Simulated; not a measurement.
# Be2Li2P2, HSE06: a self-consistent calculation at fixed positions

Program: an electronic-structure code (development build), plane waves with its own PAW datasets. The cell matches entry 9008325 of the Crystallography Open Database, at 1.028 times its volume per atom.

## Input

Lengths are in Å, energies in eV and positions fractional. Keys for the starting density, mixing and convergence are left out.

```yaml
crystal:
  lattice:
    - [3.650301, 0.0, 0.0]
    - [0.0, 3.650301, 0.0]
    - [0.0, 0.0, 6.087535]
  atoms:
    - { symbol: Be, position: [0.0, 0.0, 0.0] }
    - { symbol: Be, position: [0.5, 0.5, 0.0] }
    - { symbol: Li, position: [0.5, 0.0, 0.659] }
    - { symbol: Li, position: [0.0, 0.5, 0.341] }
    - { symbol: P, position: [0.5, 0.0, 0.219] }
    - { symbol: P, position: [0.0, 0.5, 0.781] }
kpoints:
  mp_grid: { grid: [3, 3, 2], shift: [0, 0, 0] }
magnetization:
  spin_polarized: false
scf:
  occupations: { method: cold, width: 0.0404 }
hamiltonian:
  pseudopotentials: { kind: paw }
  xc: hse06
basis:
  ecutwfc: 420
```

## Result

The hybrid ran on the mesh above. Its free energy and density were then corrected to a 5×5×3 mesh, by adding the change that a PBE run showed between the two meshes.

- Free energy: -2111.3456 eV per cell, -351.8909 eV per atom (its zero depends on the PAW datasets)
- Valence electrons: 20
- k-points at the start of the run: 6
- Spin: not polarised

Electrons near each atom are the smooth valence density's integral over a sphere (radii in Å: Be 1.31, Li 1.40, P 1.39). The spheres may overlap, only waves up to 11 Å⁻¹ are summed, and the values aren't ionic charges.

| Atom | Electrons |
|---|---|
| Be 1 | 2.12 |
| Be 2 | 2.12 |
| Li 3 | 2.72 |
| Li 4 | 2.72 |
| P 5 | 4.73 |
| P 6 | 4.73 |

Long-wave Fourier components of the smooth valence density, as its integral over the cell times exp(-iG·r), in electrons:

| h k l | d, Å | Re | Im |
|---|---|---|---|
| 0 0 1 | 6.088 | 1.74 | 0.00 |
| 0 1 1 | 3.131 | 0.00 | -0.81 |
| 0 1 -1 | 3.131 | 0.00 | 0.81 |
| 1 0 1 | 3.131 | 0.00 | 0.81 |
| 1 0 -1 | 3.131 | 0.00 | -0.81 |
| 0 0 2 | 3.044 | -3.91 | 0.00 |
| 1 1 0 | 2.581 | -5.16 | 0.00 |
| 1 -1 0 | 2.581 | -5.16 | 0.00 |
| 1 1 1 | 2.376 | 1.87 | 0.00 |
| 1 1 -1 | 2.376 | 1.87 | 0.00 |
| 1 -1 1 | 2.376 | 1.87 | 0.00 |
| 1 -1 -1 | 2.376 | 1.87 | 0.00 |
| 0 1 2 | 2.338 | 0.00 | -3.61 |
| 0 1 -2 | 2.338 | 0.00 | 3.61 |

This state isn't known to be the ground state.
